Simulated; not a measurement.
# Fe2B2O6Te2CuAg, r2SCAN: a self-consistent calculation at fixed positions

Program: an electronic-structure code (development build), plane waves with its own PAW datasets. The cell is a stack of two films. It was generated, and needn't be a real material.

## Input

Lengths are in Å, energies in eV and positions fractional. Keys for the starting density, mixing and convergence are left out.

```yaml
crystal:
  lattice:
    - [7.235107, 0.007847, -0.043592]
    - [-0.004837, -4.475259, 0.016671]
    - [-0.039752, -0.024666, 6.555082]
  atoms:
    - { symbol: Fe, position: [0.383269, 0.373991, 0.248227] }
    - { symbol: Fe, position: [0.876169, 0.376376, 0.22784] }
    - { symbol: B, position: [0.135081, 0.898005, 0.221647] }
    - { symbol: B, position: [0.613664, 0.907542, 0.226851] }
    - { symbol: O, position: [0.004843, 0.745744, 0.354229] }
    - { symbol: O, position: [0.11937, 0.15186, 0.222877] }
    - { symbol: O, position: [0.222515, 0.725122, 0.082631] }
    - { symbol: O, position: [0.747307, 0.04459, 0.111744] }
    - { symbol: O, position: [0.595521, 0.586656, 0.222187] }
    - { symbol: O, position: [0.5139, 0.035442, 0.36029] }
    - { symbol: Te, position: [0.820321, 0.041443, 0.624173] }
    - { symbol: Cu, position: [0.585954, 0.546387, 0.623969] }
    - { symbol: Ag, position: [0.520114, 0.072902, 0.84624] }
    - { symbol: Te, position: [0.273589, 0.541513, 0.849209] }
kpoints:
  mp_grid: { grid: [3, 4, 3], shift: [0.5, 0.5, 0.0] }
magnetization:
  spin_polarized: false
scf:
  occupations: { method: gaussian, width: 0.0645 }
  lower_state_search: "off"
hamiltonian:
  pseudopotentials: { kind: paw }
  xc: r2scan
basis:
  ecutwfc: 500
```

## Result

- Free energy: -40913.5683 eV per cell, -2922.3977 eV per atom (its zero depends on the PAW datasets)
- Energy extrapolated to zero smearing: -40913.5540 eV per cell
- Valence electrons: 144
- k-points at the start of the run: 18
- Spin: not polarised

Electrons near each atom are the smooth valence density's integral over a sphere (radii in Å: Fe 1.40, B 1.15, O 0.95, Te 1.40, Cu 1.40, Ag 1.40). The spheres may overlap, only waves up to 11 Å⁻¹ are summed, and the values aren't ionic charges.

| Atom | Electrons |
|---|---|
| Fe 1 | 15.94 |
| Fe 2 | 15.51 |
| B 3 | 6.32 |
| B 4 | 5.57 |
| O 5 | 5.74 |
| O 6 | 6.14 |
| O 7 | 6.08 |
| O 8 | 5.87 |
| O 9 | 5.85 |
| O 10 | 5.96 |
| Te 11 | 13.98 |
| Cu 12 | 18.27 |
| Ag 13 | 18.14 |
| Te 14 | 14.49 |

Long-wave Fourier components of the smooth valence density, as its integral over the cell times exp(-iG·r), in electrons:

| h k l | d, Å | Re | Im |
|---|---|---|---|
| 1 0 0 | 7.235 | -29.1 | 10.4 |
| 0 0 1 | 6.555 | 2.31 | -12.6 |
| 1 0 -1 | 4.887 | 3.38 | 0.31 |
| 1 0 1 | 4.829 | -6.74 | -40.3 |
| 0 1 0 | 4.475 | -9.82 | -12.7 |
| 1 -1 0 | 3.809 | 0.36 | 12.2 |
| 1 1 0 | 3.802 | 13.2 | 18.3 |
| 0 1 1 | 3.709 | -7.77 | 5.17 |
| 0 1 -1 | 3.683 | 14.2 | -12.6 |
| 2 0 0 | 3.617 | 8.05 | 3.25 |
| 1 -1 -1 | 3.312 | -10.8 | 7.52 |
| 1 1 -1 | 3.289 | 3.38 | 5.50 |
| 1 1 1 | 3.289 | -19.2 | 14.6 |
| 0 0 2 | 3.277 | -41.6 | -10.2 |

This state isn't known to be the ground state.
